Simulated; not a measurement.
# Th2S2O2, r2SCAN +U: a self-consistent calculation at fixed positions

Program: an electronic-structure code (development build), plane waves with its own PAW datasets. The cell is a known structure type with other elements put in, at an estimated volume. It was generated, and needn't be a real material.

## Input

Lengths are in Å, energies in eV and positions fractional. Keys for the starting density, mixing and convergence are left out.

```yaml
crystal:
  lattice:
    - [3.909939, 0.0, 0.0]
    - [0.0, 3.909939, 0.0]
    - [0.0, 0.0, 7.14972]
  atoms:
    - { symbol: Th, position: [0.25, 0.25, 0.17116] }
    - { symbol: Th, position: [0.75, 0.75, 0.82884] }
    - { symbol: S, position: [0.25, 0.25, 0.63421] }
    - { symbol: S, position: [0.75, 0.75, 0.36579] }
    - { symbol: O, position: [0.75, 0.25, 0.0] }
    - { symbol: O, position: [0.25, 0.75, 0.0] }
kpoints:
  mp_grid: { grid: [5, 5, 3], shift: [0.0, 0.0, 0.5] }
magnetization:
  spin_polarized: false
scf:
  occupations: { method: fermi_dirac }
  lower_state_search: "off"
hamiltonian:
  pseudopotentials: { kind: paw }
  xc: r2scan
  hubbard:
    projectors: all-electron-ortho-atomic
    sites:
      - { species: Th, l: f, u_eff: 2.65 }
      - { species: O, l: p, u_eff: 1.75 }
basis:
  ecutwfc: 500
```

## Result

- Free energy: -29448.5544 eV per cell, -4908.0924 eV per atom (its zero depends on the PAW datasets)
- Energy extrapolated to zero smearing: -29448.5544 eV per cell
- Valence electrons: 48
- k-points at the start of the run: 12
- Spin: not polarised

Electrons near each atom are the smooth valence density's integral over a sphere (radii in Å: Th 1.40, S 1.32, O 0.95). The spheres may overlap, only waves up to 11 Å⁻¹ are summed, and the values aren't ionic charges.

| Atom | Electrons |
|---|---|
| Th 1 | 8.53 |
| Th 2 | 8.53 |
| S 3 | 5.36 |
| S 4 | 5.36 |
| O 5 | 5.93 |
| O 6 | 5.93 |

Eigenvalues of the Hubbard occupation matrices (for one spin):

- Th 1 5f: 0.02 0.02 0.04 0.04 0.05 0.06 0.06
- Th 2 5f: 0.02 0.02 0.04 0.04 0.05 0.06 0.06
- O 5 2p: 0.81 0.81 0.82
- O 6 2p: 0.81 0.81 0.82

Long-wave Fourier components of the smooth valence density, as its integral over the cell times exp(-iG·r), in electrons:

| h k l | d, Å | Re | Im |
|---|---|---|---|
| 0 0 1 | 7.150 | 13.4 | 0.00 |
| 0 0 2 | 3.575 | 3.42 | 0.00 |
| 0 1 1 | 3.430 | -3.46 | 0.00 |
| 0 1 -1 | 3.430 | 3.46 | 0.00 |
| 1 0 1 | 3.430 | -3.46 | 0.00 |
| 1 0 -1 | 3.430 | 3.46 | 0.00 |
| 1 1 0 | 2.765 | -2.25 | 0.00 |
| 1 -1 0 | 2.765 | 2.25 | 0.00 |
| 0 1 2 | 2.638 | -8.92 | 0.00 |
| 0 1 -2 | 2.638 | 8.92 | 0.00 |
| 1 0 2 | 2.638 | -8.92 | 0.00 |
| 1 0 -2 | 2.638 | 8.92 | 0.00 |
| 1 1 1 | 2.579 | 8.17 | 0.00 |
| 1 1 -1 | 2.579 | 8.17 | 0.00 |

This state isn't known to be the ground state.
